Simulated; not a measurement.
# Bi2Cm2, PBE +U: a self-consistent calculation at fixed positions

Program: an electronic-structure code (development build), plane waves with its own PAW datasets. The cell is strained, with displaced atoms. It was generated, and needn't be a real material.

## Input

Lengths are in Å, energies in eV and positions fractional. Keys for the starting density, mixing and convergence are left out.

```yaml
crystal:
  lattice:
    - [-3.232546, 6.422131, 3.207705]
    - [3.202336, -0.011457, 3.200409]
    - [3.195101, 3.194454, -0.004222]
  atoms:
    - { symbol: Bi, position: [0.99549, 0.033297, 0.996886], spin: 0.0 }
    - { symbol: Bi, position: [0.508658, 0.519499, 0.993078], spin: 0.0 }
    - { symbol: Cm, position: [0.248602, 0.777106, 0.498441], spin: 7.0 }
    - { symbol: Cm, position: [0.734151, 0.227263, 0.532794], spin: -7.0 }
kpoints:
  mp_grid: { grid: [3, 5, 5], shift: [0.5, 0.5, 0.0] }
magnetization:
  spin_polarized: true
scf:
  occupations: { method: fermi_dirac }
hamiltonian:
  pseudopotentials: { kind: paw }
  xc: pbe
  hubbard:
    projectors: all-electron-ortho-atomic
    sites: [{ species: Cm, l: f, u_eff: 3.89 }]
basis:
  ecutwfc: 420
```

## Result

- Free energy: -57183.9499 eV per cell, -14295.9875 eV per atom (its zero depends on the PAW datasets)
- Energy extrapolated to zero smearing: -57183.9378 eV per cell
- Valence electrons: 66
- k-points at the start of the run: 38
- Spin: collinear
- Total spin moment of the cell: about 0.0 μB

Electrons near each atom are the smooth valence density's integral over a sphere (radii in Å: Bi 1.40, Cm 1.40). The spheres may overlap, only waves up to 11 Å⁻¹ are summed, and the values aren't ionic charges. The spin moments are the program's own, from other spheres that don't overlap.

| Atom | Electrons | Spin moment, μB |
|---|---|---|
| Bi 1 | 13.05 | 0.00 |
| Bi 2 | 13.11 | 0.00 |
| Cm 3 | 15.24 | 6.99 |
| Cm 4 | 15.30 | -6.90 |

Long-wave Fourier components of the smooth valence density, as its integral over the cell times exp(-iG·r), in electrons:

| h k l | d, Å | Re | Im |
|---|---|---|---|
| 1 0 0 | 7.425 | -1.40 | 1.04 |
| 0 1 0 | 3.865 | 3.55 | -0.93 |
| 1 0 1 | 3.860 | -1.50 | 0.64 |
| 0 1 1 | 3.857 | -1.30 | -0.95 |
| 2 0 0 | 3.713 | -3.30 | -2.98 |
| 1 -1 0 | 3.707 | -3.58 | 1.41 |
| 0 0 1 | 3.696 | -3.23 | 2.85 |
| 1 1 1 | 3.689 | -3.53 | -1.54 |
| 1 -1 -1 | 3.206 | 36.7 | 5.39 |
| 2 0 1 | 3.206 | 37.2 | 0.30 |
| 1 1 0 | 3.204 | 36.5 | -2.23 |
| 2 -1 0 | 2.950 | -1.51 | 1.78 |
| 1 0 -1 | 2.942 | 2.86 | 1.25 |
| 2 1 1 | 2.937 | 2.66 | 0.40 |

This state isn't known to be the ground state. An open f shell has many self-consistent states, and a run often ends in a higher one.
